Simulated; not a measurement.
# Si2Ag2Lu2AsBO4, r2SCAN: a self-consistent calculation at fixed positions

Program: an electronic-structure code (development build), plane waves with its own PAW datasets. The cell is a stack of two films. It was generated, and needn't be a real material.

## Input

Lengths are in Å, energies in eV and positions fractional. Keys for the starting density, mixing and convergence are left out.

```yaml
crystal:
  lattice:
    - [4.519678, 0.067883, 0.050374]
    - [2.320199, 4.036663, -0.011824]
    - [0.131379, -0.108554, 11.747652]
  atoms:
    - { symbol: Si, position: [0.380721, 0.933105, 0.527985] }
    - { symbol: Si, position: [0.705949, 0.277543, 0.223847] }
    - { symbol: Ag, position: [0.379351, 0.941273, 0.230134] }
    - { symbol: Ag, position: [0.706607, 0.27017, 0.530159] }
    - { symbol: Lu, position: [0.045751, 0.600735, 0.074998] }
    - { symbol: Lu, position: [0.044357, 0.605927, 0.376747] }
    - { symbol: As, position: [0.576045, 0.928812, 0.807758] }
    - { symbol: B, position: [0.903551, 0.288759, 0.724036] }
    - { symbol: O, position: [0.752392, 0.895607, 0.947191] }
    - { symbol: O, position: [0.786348, 0.029411, 0.704163] }
    - { symbol: O, position: [0.589857, 0.581864, 0.767563] }
    - { symbol: O, position: [0.173327, 0.223628, 0.818432] }
kpoints:
  mp_grid: { grid: [5, 5, 2], shift: [0.5, 0.5, 0.0] }
magnetization:
  spin_polarized: false
scf:
  occupations: { method: fermi_dirac }
  lower_state_search: "off"
hamiltonian:
  pseudopotentials: { kind: paw }
  xc: r2scan
basis:
  ecutwfc: 500
```

## Result

- Free energy: -53267.4421 eV per cell, -4438.9535 eV per atom (its zero depends on the PAW datasets)
- Energy extrapolated to zero smearing: -53267.3958 eV per cell
- Valence electrons: 138
- k-points at the start of the run: 26
- Spin: not polarised

Electrons near each atom are the smooth valence density's integral over a sphere (radii in Å: Si 1.40, Ag 1.40, Lu 1.40, As 1.40, B 1.15, O 0.95). The spheres may overlap, only waves up to 11 Å⁻¹ are summed, and the values aren't ionic charges.

| Atom | Electrons |
|---|---|
| Si 1 | 3.09 |
| Si 2 | 3.23 |
| Ag 3 | 18.20 |
| Ag 4 | 18.19 |
| Lu 5 | 22.80 |
| Lu 6 | 22.69 |
| As 7 | 16.63 |
| B 8 | 3.76 |
| O 9 | 5.74 |
| O 10 | 5.85 |
| O 11 | 5.99 |
| O 12 | 5.94 |

Long-wave Fourier components of the smooth valence density, as its integral over the cell times exp(-iG·r), in electrons:

| h k l | d, Å | Re | Im |
|---|---|---|---|
| 0 0 1 | 11.744 | -3.01 | -10.7 |
| 0 0 2 | 5.872 | -8.45 | 5.52 |
| 0 1 0 | 4.001 | -2.47 | 16.1 |
| 1 1 0 | 3.986 | -27.2 | 18.6 |
| 0 0 3 | 3.915 | -13.3 | -21.1 |
| 1 0 0 | 3.884 | 11.5 | 8.13 |
| 0 1 -1 | 3.809 | -13.6 | 3.02 |
| 1 1 1 | 3.787 | -17.6 | 11.6 |
| 0 1 1 | 3.765 | 23.1 | 34.5 |
| 1 1 -1 | 3.762 | -32.3 | -8.39 |
| 1 0 1 | 3.719 | -23.7 | -30.8 |
| 1 0 -1 | 3.656 | 30.3 | 9.08 |
| 0 1 -2 | 3.336 | -16.1 | -7.86 |
| 1 1 2 | 3.314 | 10.1 | 9.62 |

This state isn't known to be the ground state.
